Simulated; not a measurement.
# Yb4Pt8Si4, r2SCAN: a self-consistent calculation at fixed positions

Program: an electronic-structure code (development build), plane waves with its own PAW datasets. The cell matches entry 1563574 of the Crystallography Open Database, at 1.016 times its volume per atom.

## Input

Lengths are in Å, energies in eV and positions fractional. Keys for the starting density, mixing and convergence are left out.

```yaml
crystal:
  lattice:
    - [7.22095799, 0.0, 0.0]
    - [0.0, 6.95057789, 0.0]
    - [0.0, 0.0, 5.43755495]
  atoms:
    - { symbol: Yb, position: [0.0257, 0.25, 0.63381] }
    - { symbol: Yb, position: [0.4743, 0.75, 0.13381] }
    - { symbol: Yb, position: [0.5257, 0.25, 0.86619] }
    - { symbol: Yb, position: [0.9743, 0.75, 0.36619] }
    - { symbol: Pt, position: [0.18212, 0.05092, 0.09147] }
    - { symbol: Pt, position: [0.31788, 0.94908, 0.59147] }
    - { symbol: Pt, position: [0.68212, 0.44908, 0.40853] }
    - { symbol: Pt, position: [0.81788, 0.55092, 0.90853] }
    - { symbol: Pt, position: [0.81788, 0.94908, 0.90853] }
    - { symbol: Pt, position: [0.68212, 0.05092, 0.40853] }
    - { symbol: Pt, position: [0.31788, 0.55092, 0.59147] }
    - { symbol: Pt, position: [0.18212, 0.44908, 0.09147] }
    - { symbol: Si, position: [0.3801, 0.25, 0.3655] }
    - { symbol: Si, position: [0.1199, 0.75, 0.8655] }
    - { symbol: Si, position: [0.8801, 0.25, 0.1345] }
    - { symbol: Si, position: [0.6199, 0.75, 0.6345] }
kpoints:
  mp_grid: { grid: [3, 3, 4], shift: [0.5, 0.5, 0.0] }
magnetization:
  spin_polarized: false
scf:
  occupations: { method: gaussian, width: 0.0381 }
  lower_state_search: "off"
hamiltonian:
  pseudopotentials: { kind: paw }
  xc: r2scan
basis:
  ecutwfc: 500
```

## Result

- Free energy: -158091.9469 eV per cell, -9880.7467 eV per atom (its zero depends on the PAW datasets)
- Energy extrapolated to zero smearing: -158091.9381 eV per cell
- Valence electrons: 256
- k-points at the start of the run: 12
- Spin: not polarised

Electrons near each atom are the smooth valence density's integral over a sphere (radii in Å: Yb 1.40, Pt 1.40, Si 1.40). The spheres may overlap, only waves up to 11 Å⁻¹ are summed, and the values aren't ionic charges.

| Atom | Electrons |
|---|---|
| Yb 1 | 22.14 |
| Yb 2 | 22.14 |
| Yb 3 | 22.14 |
| Yb 4 | 22.14 |
| Pt 5 | 17.20 |
| Pt 6 | 17.20 |
| Pt 7 | 17.20 |
| Pt 8 | 17.20 |
| Pt 9 | 17.20 |
| Pt 10 | 17.20 |
| Pt 11 | 17.20 |
| Pt 12 | 17.20 |
| Si 13 | 3.83 |
| Si 14 | 3.83 |
| Si 15 | 3.83 |
| Si 16 | 3.83 |

Long-wave Fourier components of the smooth valence density, as its integral over the cell times exp(-iG·r), in electrons:

| h k l | d, Å | Re | Im |
|---|---|---|---|
| 1 0 1 | 4.344 | -8.30 | 0.00 |
| 1 0 -1 | 4.344 | -8.30 | 0.00 |
| 0 1 1 | 4.283 | 32.7 | 0.00 |
| 0 1 -1 | 4.283 | -32.7 | 0.00 |
| 1 1 1 | 3.684 | -13.6 | 0.00 |
| 1 1 -1 | 3.684 | -13.6 | 0.00 |
| 1 -1 1 | 3.684 | 13.6 | 0.00 |
| 1 -1 -1 | 3.684 | 13.6 | 0.00 |
| 2 0 0 | 3.611 | 2.49 | 0.00 |
| 0 2 0 | 3.475 | 1.62 | 0.00 |
| 2 1 0 | 3.204 | -38.4 | 0.00 |
| 2 -1 0 | 3.204 | 38.4 | 0.00 |
| 2 0 1 | 3.008 | -17.0 | 0.00 |
| 2 0 -1 | 3.008 | 17.0 | 0.00 |

This state isn't known to be the ground state.
